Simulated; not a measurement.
# As4Nb5Pd4, r2SCAN: a self-consistent calculation at fixed positions

Program: an electronic-structure code (development build), plane waves with its own PAW datasets. The cell is strained, with displaced atoms. It was generated, and needn't be a real material.

## Input

Lengths are in Å, energies in eV and positions fractional. Keys for the starting density, mixing and convergence are left out.

```yaml
crystal:
  lattice:
    - [-0.078728, -0.021401, 3.819237]
    - [5.296436, -5.446019, 1.830552]
    - [5.367449, 5.438304, -2.04772]
  atoms:
    - { symbol: As, position: [0.226752, 0.82617, 0.301548] }
    - { symbol: As, position: [0.032495, 0.706652, 0.835221] }
    - { symbol: As, position: [0.734077, 0.194039, 0.684294] }
    - { symbol: As, position: [0.934585, 0.312361, 0.180604] }
    - { symbol: Nb, position: [0.358986, 0.937029, 0.687409] }
    - { symbol: Nb, position: [0.315259, 0.319887, 0.930725] }
    - { symbol: Nb, position: [0.632216, 0.062171, 0.314946] }
    - { symbol: Nb, position: [0.696628, 0.693153, 0.087395] }
    - { symbol: Pd, position: [0.09276, 0.301243, 0.512196] }
    - { symbol: Pd, position: [0.420906, 0.500093, 0.292624] }
    - { symbol: Pd, position: [0.873071, 0.698416, 0.478375] }
    - { symbol: Pd, position: [0.575625, 0.521992, 0.706761] }
    - { symbol: Nb, position: [0.039432, 0.987788, 0.001921] }
kpoints:
  mp_grid: { grid: [5, 3, 3], shift: [0.0, 0.5, 0.0] }
magnetization:
  spin_polarized: false
scf:
  occupations: { method: fermi_dirac, width: 0.0332 }
  lower_state_search: "off"
hamiltonian:
  pseudopotentials: { kind: paw }
  xc: r2scan
basis:
  ecutwfc: 500
```

## Result

- Free energy: -70225.6616 eV per cell, -5401.9740 eV per atom (its zero depends on the PAW datasets)
- Energy extrapolated to zero smearing: -70225.6484 eV per cell
- Valence electrons: 197
- k-points at the start of the run: 23
- Spin: not polarised

Electrons near each atom are the smooth valence density's integral over a sphere (radii in Å: As 1.40, Nb 1.40, Pd 1.40). The spheres may overlap, only waves up to 11 Å⁻¹ are summed, and the values aren't ionic charges.

| Atom | Electrons |
|---|---|
| As 1 | 14.65 |
| As 2 | 14.51 |
| As 3 | 14.49 |
| As 4 | 14.45 |
| Nb 5 | 11.12 |
| Nb 6 | 11.12 |
| Nb 7 | 11.20 |
| Nb 8 | 11.27 |
| Pd 9 | 17.52 |
| Pd 10 | 17.55 |
| Pd 11 | 17.46 |
| Pd 12 | 17.46 |
| Nb 13 | 11.39 |

Long-wave Fourier components of the smooth valence density, as its integral over the cell times exp(-iG·r), in electrons:

| h k l | d, Å | Re | Im |
|---|---|---|---|
| 0 1 0 | 7.614 | -17.8 | 3.46 |
| 0 0 1 | 7.601 | -16.3 | -3.33 |
| 0 1 -1 | 5.431 | 3.17 | 2.38 |
| 0 1 1 | 5.329 | 9.69 | 2.97 |
| 0 2 0 | 3.807 | -19.7 | 2.66 |
| 0 0 2 | 3.800 | -20.5 | 0.14 |
| 1 0 -1 | 3.641 | 9.07 | -1.76 |
| 1 1 -1 | 3.613 | 12.3 | 2.98 |
| 1 0 0 | 3.588 | 10.0 | 2.16 |
| 1 1 0 | 3.547 | 11.5 | -3.14 |
| 0 2 -1 | 3.430 | -8.35 | 5.36 |
| 0 1 -2 | 3.426 | 24.5 | -2.17 |
| 0 2 1 | 3.378 | 18.3 | 1.93 |
| 0 1 2 | 3.375 | -12.5 | -1.53 |

This state isn't known to be the ground state.
